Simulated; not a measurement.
# Ta4FeGe2S6Se, PBE: a self-consistent calculation at fixed positions

Program: an electronic-structure code (development build), plane waves with its own PAW datasets. The cell is a crystal's, with a point defect. It was generated, and needn't be a real material.

## Input

Lengths are in Å, energies in eV and positions fractional. Keys for the starting density, mixing and convergence are left out.

```yaml
crystal:
  lattice:
    - [-0.01399, 5.626222, -0.025181]
    - [6.165479, -2.828436, 0.001168]
    - [1.333927, 0.035471, -8.627616]
  atoms:
    - { symbol: Ta, position: [0.851427, 0.29604, 0.066812] }
    - { symbol: Ta, position: [0.564027, 0.72238, 0.917511] }
    - { symbol: Ta, position: [0.455665, 0.442046, 0.372525] }
    - { symbol: Ta, position: [0.007094, 0.5924, 0.641367] }
    - { symbol: Fe, position: [0.704505, 0.996217, 0.493226] }
    - { symbol: Ge, position: [0.143639, 0.832224, 0.216034] }
    - { symbol: Ge, position: [0.319084, 0.153956, 0.790453] }
    - { symbol: S, position: [0.969683, 0.988714, 0.997215] }
    - { symbol: S, position: [0.539674, 0.144089, 0.277266] }
    - { symbol: S, position: [0.359039, 0.874633, 0.721033] }
    - { symbol: S, position: [0.225991, 0.578981, 0.147368] }
    - { symbol: S, position: [0.673873, 0.431148, 0.869129] }
    - { symbol: S, position: [0.831551, 0.722925, 0.426811] }
    - { symbol: Se, position: [0.129699, 0.286051, 0.573715] }
kpoints:
  mp_grid: { grid: [4, 3, 2], shift: [0.0, 0.0, 0.0] }
magnetization:
  spin_polarized: false
scf:
  occupations: { method: fermi_dirac }
  lower_state_search: "off"
hamiltonian:
  pseudopotentials: { kind: paw }
  xc: pbe
basis:
  ecutwfc: 420
```

## Result

- Free energy: -63677.9038 eV per cell, -4548.4217 eV per atom (its zero depends on the PAW datasets)
- Energy extrapolated to zero smearing: -63677.6635 eV per cell
- Valence electrons: 148
- k-points at the start of the run: 14
- Spin: not polarised

Electrons near each atom are the smooth valence density's integral over a sphere (radii in Å: Ta 1.40, Fe 1.40, Ge 1.40, S 1.32, Se 1.40). The spheres may overlap, only waves up to 11 Å⁻¹ are summed, and the values aren't ionic charges.

| Atom | Electrons |
|---|---|
| Ta 1 | 11.37 |
| Ta 2 | 11.18 |
| Ta 3 | 11.32 |
| Ta 4 | 11.27 |
| Fe 5 | 15.38 |
| Ge 6 | 13.15 |
| Ge 7 | 13.22 |
| S 8 | 5.48 |
| S 9 | 5.55 |
| S 10 | 5.72 |
| S 11 | 5.70 |
| S 12 | 5.77 |
| S 13 | 5.70 |
| Se 14 | 15.39 |

Long-wave Fourier components of the smooth valence density, as its integral over the cell times exp(-iG·r), in electrons:

| h k l | d, Å | Re | Im |
|---|---|---|---|
| 0 0 1 | 8.625 | -11.7 | 5.04 |
| 0 1 0 | 6.084 | 2.43 | -5.66 |
| 0 1 1 | 5.379 | 6.82 | 6.90 |
| 1 -1 0 | 5.119 | 0.40 | 3.10 |
| 1 0 0 | 5.094 | 3.00 | -6.02 |
| 0 1 -1 | 4.645 | -10.5 | 6.29 |
| 1 0 1 | 4.534 | 2.21 | -0.53 |
| 1 -1 -1 | 4.516 | -4.08 | -18.6 |
| 0 0 2 | 4.312 | 7.07 | -3.78 |
| 1 -1 1 | 4.296 | -8.48 | -5.56 |
| 1 0 -1 | 4.253 | -9.06 | 2.56 |
| 0 1 2 | 3.807 | -4.72 | -4.46 |
| 1 0 2 | 3.417 | -5.82 | -3.88 |
| 1 -1 -2 | 3.395 | 0.43 | 15.1 |

This state isn't known to be the ground state.
